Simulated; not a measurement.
# Rh3Pa, PBE: a self-consistent calculation at fixed positions

Program: an electronic-structure code (development build), plane waves with its own PAW datasets. The cell is strained, with displaced atoms. It was generated, and needn't be a real material.

## Input

Lengths are in Å, energies in eV and positions fractional. Keys for the starting density, mixing and convergence are left out.

```yaml
crystal:
  lattice:
    - [4.119011, 0.008948, 0.02017]
    - [0.008948, 4.117018, -0.019611]
    - [0.02017, -0.019611, 4.135695]
  atoms:
    - { symbol: Rh, position: [0.993156, 0.496303, 0.482772] }
    - { symbol: Rh, position: [0.499835, 0.000365, 0.516365] }
    - { symbol: Rh, position: [0.520239, 0.537262, 0.996306] }
    - { symbol: Pa, position: [0.01256, 0.022692, 0.986271] }
kpoints:
  mp_grid: { grid: [5, 5, 4], shift: [0.5, 0.5, 0.5] }
magnetization:
  spin_polarized: false
scf:
  occupations: { method: fermi_dirac }
  lower_state_search: "off"
hamiltonian:
  pseudopotentials: { kind: paw }
  xc: pbe
basis:
  ecutwfc: 420
```

## Result

- Free energy: -32859.8404 eV per cell, -8214.9601 eV per atom (its zero depends on the PAW datasets)
- Energy extrapolated to zero smearing: -32859.7791 eV per cell
- Valence electrons: 64
- k-points at the start of the run: 50
- Spin: not polarised

Electrons near each atom are the smooth valence density's integral over a sphere (radii in Å: Rh 1.40, Pa 1.40). The spheres may overlap, only waves up to 11 Å⁻¹ are summed, and the values aren't ionic charges.

| Atom | Electrons |
|---|---|
| Rh 1 | 16.29 |
| Rh 2 | 16.30 |
| Rh 3 | 16.30 |
| Pa 4 | 9.85 |

Long-wave Fourier components of the smooth valence density, as its integral over the cell times exp(-iG·r), in electrons:

| h k l | d, Å | Re | Im |
|---|---|---|---|
| 0 0 1 | 4.135 | -5.74 | 0.88 |
| 1 0 0 | 4.119 | -5.77 | 1.64 |
| 0 1 0 | 4.117 | -5.56 | 1.67 |
| 1 0 1 | 2.933 | -5.92 | -1.52 |
| 0 1 -1 | 2.932 | -5.79 | -0.29 |
| 1 1 0 | 2.918 | -6.79 | -5.38 |
| 1 -1 0 | 2.905 | -6.09 | 1.16 |
| 1 0 -1 | 2.904 | -6.01 | 2.62 |
| 0 1 1 | 2.904 | -5.84 | 4.44 |
| 1 -1 1 | 2.393 | 28.1 | 1.76 |
| 1 1 1 | 2.385 | 27.5 | -2.59 |
| 1 1 -1 | 2.384 | 27.3 | -3.50 |
| 1 -1 -1 | 2.362 | 27.7 | 0.79 |
| 0 0 2 | 2.068 | 22.4 | 0.70 |

This state isn't known to be the ground state.
